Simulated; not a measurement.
# O2Rb2Hg, PBE0: a self-consistent calculation at fixed positions

Program: an electronic-structure code (development build), plane waves with its own PAW datasets. The cell matches entry 1537429 of the Crystallography Open Database, at 1.000 times its volume per atom.

## Input

Lengths are in Å, energies in eV and positions fractional. Keys for the starting density, mixing and convergence are left out.

```yaml
crystal:
  lattice:
    - [0.0, 4.129684, 0.0]
    - [4.129684, 0.0, 0.0]
    - [2.064842, 2.064842, -7.094457]
  atoms:
    - { symbol: O, position: [0.138, 0.138, 0.724] }
    - { symbol: O, position: [0.862, 0.862, 0.276] }
    - { symbol: Rb, position: [0.338, 0.338, 0.324] }
    - { symbol: Rb, position: [0.662, 0.662, 0.676] }
    - { symbol: Hg, position: [0.0, 0.0, 0.0] }
kpoints:
  mp_grid: { grid: [3, 3, 2], shift: [0, 0, 0] }
magnetization:
  spin_polarized: false
scf:
  occupations: { method: fermi_dirac }
hamiltonian:
  pseudopotentials: { kind: paw }
  xc: pbe0
basis:
  ecutwfc: 420
```

## Result

The hybrid ran on the mesh above. Its free energy and density were then corrected to a 5×5×3 mesh, by adding the change that a PBE run showed between the two meshes.

- Free energy: -21487.5991 eV per cell, -4297.5198 eV per atom (its zero depends on the PAW datasets)
- Valence electrons: 50
- k-points at the start of the run: 8
- Spin: not polarised

Electrons near each atom are the smooth valence density's integral over a sphere (radii in Å: O 0.95, Rb 1.40, Hg 1.40). The spheres may overlap, only waves up to 11 Å⁻¹ are summed, and the values aren't ionic charges.

| Atom | Electrons |
|---|---|
| O 1 | 5.62 |
| O 2 | 5.62 |
| Rb 3 | 7.49 |
| Rb 4 | 7.49 |
| Hg 5 | 18.92 |

Long-wave Fourier components of the smooth valence density, as its integral over the cell times exp(-iG·r), in electrons:

| h k l | d, Å | Re | Im |
|---|---|---|---|
| 0 0 1 | 7.095 | 9.32 | 0.00 |
| 0 1 0 | 3.965 | 16.0 | 0.00 |
| 0 1 1 | 3.965 | 16.0 | 0.00 |
| 1 0 0 | 3.965 | 16.0 | 0.00 |
| 1 0 1 | 3.965 | 16.0 | 0.00 |
| 0 0 2 | 3.547 | -1.83 | 0.00 |
| 0 1 2 | 3.111 | 13.5 | 0.00 |
| 0 1 -1 | 3.111 | 13.5 | 0.00 |
| 1 0 2 | 3.111 | 13.5 | 0.00 |
| 1 0 -1 | 3.111 | 13.5 | 0.00 |
| 1 1 1 | 2.920 | 29.1 | 0.00 |
| 1 -1 0 | 2.920 | 29.1 | 0.00 |
| 1 1 0 | 2.700 | 6.69 | 0.00 |
| 1 1 2 | 2.700 | 6.69 | 0.00 |

This state isn't known to be the ground state.
